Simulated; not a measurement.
# Ta4B2, r2SCAN: a self-consistent calculation at fixed positions

Program: an electronic-structure code (development build), plane waves with its own PAW datasets. The cell matches entry 1511330 of the Crystallography Open Database, at 1.002 times its volume per atom.

## Input

Lengths are in Å, energies in eV and positions fractional. Keys for the starting density, mixing and convergence are left out.

```yaml
crystal:
  lattice:
    - [-2.89349296, 2.89349296, 2.43467694]
    - [2.89349296, -2.89349296, 2.43467694]
    - [2.89349296, 2.89349296, -2.43467694]
  atoms:
    - { symbol: Ta, position: [0.6661, 0.1661, 0.8322] }
    - { symbol: Ta, position: [0.1661, 0.3339, 0.5] }
    - { symbol: Ta, position: [0.3339, 0.8339, 0.1678] }
    - { symbol: Ta, position: [0.8339, 0.6661, 0.5] }
    - { symbol: B, position: [0.25, 0.25, 0.0] }
    - { symbol: B, position: [0.75, 0.75, 0.0] }
kpoints:
  mp_grid: { grid: [5, 5, 5], shift: [0.5, 0.5, 0.5] }
magnetization:
  spin_polarized: false
scf:
  occupations: { method: fermi_dirac, width: 0.0104 }
  lower_state_search: "off"
hamiltonian:
  pseudopotentials: { kind: paw }
  xc: r2scan
basis:
  ecutwfc: 500
```

## Result

- Free energy: -40093.8662 eV per cell, -6682.3110 eV per atom (its zero depends on the PAW datasets)
- Energy extrapolated to zero smearing: -40093.8651 eV per cell
- Valence electrons: 58
- k-points at the start of the run: 18
- Spin: not polarised

Electrons near each atom are the smooth valence density's integral over a sphere (radii in Å: Ta 1.40, B 1.15). The spheres may overlap, only waves up to 11 Å⁻¹ are summed, and the values aren't ionic charges.

| Atom | Electrons |
|---|---|
| Ta 1 | 11.43 |
| Ta 2 | 11.43 |
| Ta 3 | 11.43 |
| Ta 4 | 11.43 |
| B 5 | 2.93 |
| B 6 | 2.93 |

Long-wave Fourier components of the smooth valence density, as its integral over the cell times exp(-iG·r), in electrons:

| h k l | d, Å | Re | Im |
|---|---|---|---|
| 0 0 1 | 4.092 | -5.00 | 0.00 |
| 1 -1 0 | 4.092 | -5.00 | 0.00 |
| 1 -1 1 | 2.893 | -9.84 | 0.00 |
| 1 -1 -1 | 2.893 | -9.84 | 0.00 |
| 1 1 -1 | 2.435 | 17.6 | 0.00 |
| 0 1 1 | 2.285 | 13.2 | 0.00 |
| 0 1 -2 | 2.285 | -13.2 | 0.00 |
| 1 0 1 | 2.285 | -13.2 | 0.00 |
| 1 0 -2 | 2.285 | 13.2 | 0.00 |
| 1 -2 0 | 2.285 | -13.2 | 0.00 |
| 1 -2 1 | 2.285 | 13.2 | 0.00 |
| 2 -1 0 | 2.285 | 13.2 | 0.00 |
| 2 -1 -1 | 2.285 | -13.2 | 0.00 |
| 0 2 -1 | 2.092 | -4.99 | 0.00 |

This state isn't known to be the ground state.
